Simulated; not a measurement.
# Rh3H, r2SCAN: a self-consistent calculation at fixed positions

Program: an electronic-structure code (development build), plane waves with its own PAW datasets. The cell is a slab in vacuum. It was generated, and needn't be a real material.

## Input

Lengths are in Å, energies in eV and positions fractional. Keys for the starting density, mixing and convergence are left out.

```yaml
crystal:
  lattice:
    - [5.208357, 0.0, 0.0]
    - [-0.324679, -3.528153, 0.0]
    - [0.0, 0.0, 11.579661]
  atoms:
    - { symbol: Rh, position: [0.629741, 0.474017, 0.161167] }
    - { symbol: Rh, position: [0.157399, 0.464813, 0.148672] }
    - { symbol: Rh, position: [0.356441, 0.006187, 0.056975] }
    - { symbol: H, position: [0.893819, 0.984319, 0.04722] }
kpoints:
  mp_grid: { grid: [4, 5, 1], shift: [0.5, 0.0, 0.0] }
magnetization:
  spin_polarized: false
scf:
  occupations: { method: fermi_dirac }
  lower_state_search: "off"
hamiltonian:
  pseudopotentials: { kind: paw }
  xc: r2scan
basis:
  ecutwfc: 500
```

## Result

- Free energy: -19254.4323 eV per cell, -4813.6081 eV per atom (its zero depends on the PAW datasets)
- Energy extrapolated to zero smearing: -19254.3285 eV per cell
- Valence electrons: 52
- k-points at the start of the run: 10
- Spin: not polarised

Electrons near each atom are the smooth valence density's integral over a sphere (radii in Å: Rh 1.40, H 0.66). The spheres may overlap, only waves up to 11 Å⁻¹ are summed, and the values aren't ionic charges.

| Atom | Electrons |
|---|---|
| Rh 1 | 16.09 |
| Rh 2 | 16.36 |
| Rh 3 | 16.37 |
| H 4 | 0.46 |

Long-wave Fourier components of the smooth valence density, as its integral over the cell times exp(-iG·r), in electrons:

| h k l | d, Å | Re | Im |
|---|---|---|---|
| 0 0 1 | 11.580 | 34.7 | -33.1 |
| 0 0 2 | 5.790 | 1.08 | -37.8 |
| 1 0 0 | 5.186 | -10.2 | -12.3 |
| 1 0 1 | 4.733 | -12.4 | -6.30 |
| 1 0 -1 | 4.733 | -3.42 | -16.1 |
| 1 0 2 | 3.863 | -11.6 | -1.85 |
| 1 0 -2 | 3.863 | 4.63 | -14.0 |
| 0 0 3 | 3.860 | -18.1 | -17.5 |
| 0 1 0 | 3.528 | -11.0 | -5.03 |
| 0 1 1 | 3.375 | -5.23 | 11.7 |
| 0 1 -1 | 3.375 | 2.41 | -17.5 |
| 1 0 3 | 3.096 | -10.4 | 1.29 |
| 1 0 -3 | 3.096 | 8.51 | -7.44 |
| 1 -1 0 | 3.050 | -3.59 | -7.25 |

This state isn't known to be the ground state.
